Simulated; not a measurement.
# ErCo2Si2, PBE: a self-consistent calculation at fixed positions

Program: an electronic-structure code (development build), plane waves with its own PAW datasets. The cell is strained, with displaced atoms. It was generated, and needn't be a real material.

## Input

Lengths are in Å, energies in eV and positions fractional. Keys for the starting density, mixing and convergence are left out.

```yaml
crystal:
  lattice:
    - [0.135985, 3.987118, 0.104438]
    - [4.029705, 0.135985, 0.086186]
    - [1.974901, 1.930748, -4.776753]
  atoms:
    - { symbol: Er, position: [0.973685, 0.058244, 0.03138] }
    - { symbol: Co, position: [0.766139, 0.239309, 0.539414] }
    - { symbol: Co, position: [0.211542, 0.776952, 0.440721] }
    - { symbol: Si, position: [0.341028, 0.338113, 0.299898] }
    - { symbol: Si, position: [0.618811, 0.622554, 0.764884] }
kpoints:
  mp_grid: { grid: [5, 5, 4], shift: [0.5, 0.5, 0.0] }
magnetization:
  spin_polarized: false
scf:
  occupations: { method: fermi_dirac }
  lower_state_search: "off"
hamiltonian:
  pseudopotentials: { kind: paw }
  xc: pbe
basis:
  ecutwfc: 420
```

## Result

- Free energy: -23612.1758 eV per cell, -4722.4352 eV per atom (its zero depends on the PAW datasets)
- Energy extrapolated to zero smearing: -23611.8617 eV per cell
- Valence electrons: 64
- k-points at the start of the run: 51
- Spin: not polarised

Electrons near each atom are the smooth valence density's integral over a sphere (radii in Å: Er 1.40, Co 1.39, Si 1.40). The spheres may overlap, only waves up to 11 Å⁻¹ are summed, and the values aren't ionic charges.

| Atom | Electrons |
|---|---|
| Er 1 | 20.09 |
| Co 2 | 17.07 |
| Co 3 | 17.14 |
| Si 4 | 4.04 |
| Si 5 | 3.54 |

Long-wave Fourier components of the smooth valence density, as its integral over the cell times exp(-iG·r), in electrons:

| h k l | d, Å | Re | Im |
|---|---|---|---|
| 0 0 1 | 4.864 | -11.2 | -5.30 |
| 0 1 0 | 3.770 | 16.5 | -6.42 |
| 1 0 0 | 3.748 | 18.7 | 2.76 |
| 0 1 1 | 3.663 | 16.7 | -8.49 |
| 1 0 1 | 3.617 | 1.15 | -2.00 |
| 1 1 1 | 2.925 | -8.06 | -7.35 |
| 1 -1 0 | 2.738 | -9.52 | 4.11 |
| 1 1 0 | 2.585 | 35.7 | -2.25 |
| 1 0 -1 | 2.578 | 16.4 | 5.00 |
| 0 1 -1 | 2.576 | 4.30 | -0.76 |
| 0 1 2 | 2.475 | -0.90 | -9.71 |
| 1 0 2 | 2.453 | 28.6 | 0.08 |
| 1 1 2 | 2.436 | 27.5 | -4.48 |
| 0 0 2 | 2.432 | 28.4 | -2.09 |

This state isn't known to be the ground state.
